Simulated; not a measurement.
# CoDy, PBE: a self-consistent calculation at fixed positions

Program: an electronic-structure code (development build), plane waves with its own PAW datasets. The cell is a known structure type with other elements put in, then strained and with its atoms displaced. It was generated, and needn't be a real material.

## Input

Lengths are in Å, energies in eV and positions fractional. Keys for the starting density, mixing and convergence are left out.

```yaml
crystal:
  lattice:
    - [3.509299, -0.093422, -0.01724]
    - [-0.093422, 3.452416, -0.039127]
    - [-0.017129, -0.038875, 3.352549]
  atoms:
    - { symbol: Co, position: [0.512691, 0.415572, 0.524142] }
    - { symbol: Dy, position: [0.955561, 0.865124, 0.985813] }
kpoints:
  mp_grid: { grid: [5, 5, 5], shift: [0.0, 0.0, 0.0] }
magnetization:
  spin_polarized: false
scf:
  occupations: { method: fermi_dirac }
  lower_state_search: "off"
hamiltonian:
  pseudopotentials: { kind: paw }
  xc: pbe
basis:
  ecutwfc: 420
```

## Result

- Free energy: -15727.7287 eV per cell, -7863.8644 eV per atom (its zero depends on the PAW datasets)
- Energy extrapolated to zero smearing: -15727.3397 eV per cell
- Valence electrons: 37
- k-points at the start of the run: 63
- Spin: not polarised

Electrons near each atom are the smooth valence density's integral over a sphere (radii in Å: Co 1.39, Dy 1.40). The spheres may overlap, only waves up to 11 Å⁻¹ are summed, and the values aren't ionic charges.

| Atom | Electrons |
|---|---|
| Co 1 | 16.43 |
| Dy 2 | 18.00 |

Long-wave Fourier components of the smooth valence density, as its integral over the cell times exp(-iG·r), in electrons:

| h k l | d, Å | Re | Im |
|---|---|---|---|
| 1 0 0 | 3.505 | -0.09 | 4.97 |
| 0 1 0 | 3.448 | -2.48 | 3.59 |
| 0 0 1 | 3.352 | 0.41 | 3.24 |
| 1 -1 0 | 2.527 | 18.6 | -12.5 |
| 1 0 -1 | 2.436 | 21.6 | 2.81 |
| 0 1 -1 | 2.432 | 16.4 | 14.3 |
| 1 0 1 | 2.409 | 20.6 | 1.25 |
| 1 1 0 | 2.394 | 14.4 | 14.2 |
| 0 1 1 | 2.376 | 16.3 | 12.4 |
| 1 -1 1 | 2.027 | 0.86 | 2.59 |
| 1 -1 -1 | 2.009 | -1.68 | -1.10 |
| 1 1 -1 | 1.971 | -3.42 | 2.01 |
| 1 1 1 | 1.927 | -5.93 | 5.06 |
| 2 0 0 | 1.753 | 14.5 | 2.46 |

This state isn't known to be the ground state.
